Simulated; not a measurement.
# C4Re2Cu2, r2SCAN +U: a self-consistent calculation at fixed positions

Program: an electronic-structure code (development build), plane waves with its own PAW datasets. The cell is a known structure type with other elements put in, at an estimated volume. It was generated, and needn't be a real material.

## Input

Lengths are in Å, energies in eV and positions fractional. Keys for the starting density, mixing and convergence are left out.

```yaml
crystal:
  lattice:
    - [0.0, 4.54376798, 0.0]
    - [4.54376798, 0.0, 0.0]
    - [2.27188449, 2.27188449, -4.4565199]
  atoms:
    - { symbol: C, position: [0.375, 0.395, 0.75] }
    - { symbol: C, position: [0.605, 0.125, 0.25] }
    - { symbol: C, position: [0.875, 0.855, 0.75] }
    - { symbol: C, position: [0.145, 0.625, 0.25] }
    - { symbol: Re, position: [0.5, 0.5, 0.0] }
    - { symbol: Re, position: [0.25, 0.75, 0.5] }
    - { symbol: Cu, position: [0.0, 0.0, 0.0] }
    - { symbol: Cu, position: [0.75, 0.25, 0.5] }
kpoints:
  mp_grid: { grid: [5, 5, 4], shift: [0.0, 0.0, 0.5] }
magnetization:
  spin_polarized: false
scf:
  occupations: { method: fermi_dirac, width: 0.0501 }
  lower_state_search: "off"
hamiltonian:
  pseudopotentials: { kind: paw }
  xc: r2scan
  hubbard:
    projectors: all-electron-ortho-atomic
    sites:
      - { species: Cu, l: d, u: 2.16, j: 0.71 }
      - { species: Re, l: d, u: 2.07, j: 0.96 }
basis:
  ecutwfc: 500
```

## Result

- Free energy: -36021.2761 eV per cell, -4502.6595 eV per atom (its zero depends on the PAW datasets)
- Energy extrapolated to zero smearing: -36021.2668 eV per cell
- Valence electrons: 84
- k-points at the start of the run: 30
- Spin: not polarised

Electrons near each atom are the smooth valence density's integral over a sphere (radii in Å: C 1.06, Re 1.40, Cu 1.40). The spheres may overlap, only waves up to 11 Å⁻¹ are summed, and the values aren't ionic charges.

| Atom | Electrons |
|---|---|
| C 1 | 4.17 |
| C 2 | 4.17 |
| C 3 | 4.17 |
| C 4 | 4.17 |
| Re 5 | 14.64 |
| Re 6 | 14.64 |
| Cu 7 | 19.10 |
| Cu 8 | 19.10 |

Eigenvalues of the Hubbard occupation matrices (for one spin):

- Re 5 5d: 0.52 0.54 0.55 0.57 0.58
- Re 6 5d: 0.52 0.54 0.55 0.57 0.58
- Cu 7 3d: 0.93 0.94 0.94 0.98 0.98
- Cu 8 3d: 0.93 0.94 0.94 0.98 0.98

Long-wave Fourier components of the smooth valence density, as its integral over the cell times exp(-iG·r), in electrons:

| h k l | d, Å | Re | Im |
|---|---|---|---|
| 0 1 0 | 4.048 | 5.16 | -5.16 |
| 0 1 1 | 4.048 | 5.16 | 5.16 |
| 1 0 0 | 4.048 | 5.16 | 5.16 |
| 1 0 1 | 4.048 | 5.16 | -5.16 |
| 1 1 0 | 2.606 | 40.9 | 8.13 |
| 1 -1 1 | 2.606 | 40.9 | 8.13 |
| 1 -1 -1 | 2.606 | 40.9 | -8.13 |
| 1 1 2 | 2.606 | 40.9 | -8.13 |
| 0 1 -1 | 2.487 | 7.01 | 7.02 |
| 1 0 -1 | 2.487 | 7.02 | -7.01 |
| 0 1 2 | 2.487 | 7.02 | -7.01 |
| 1 0 2 | 2.487 | 7.01 | 7.02 |
| 0 2 1 | 2.272 | 30.2 | 0.00 |
| 2 0 1 | 2.272 | 30.2 | 0.00 |

This state isn't known to be the ground state.
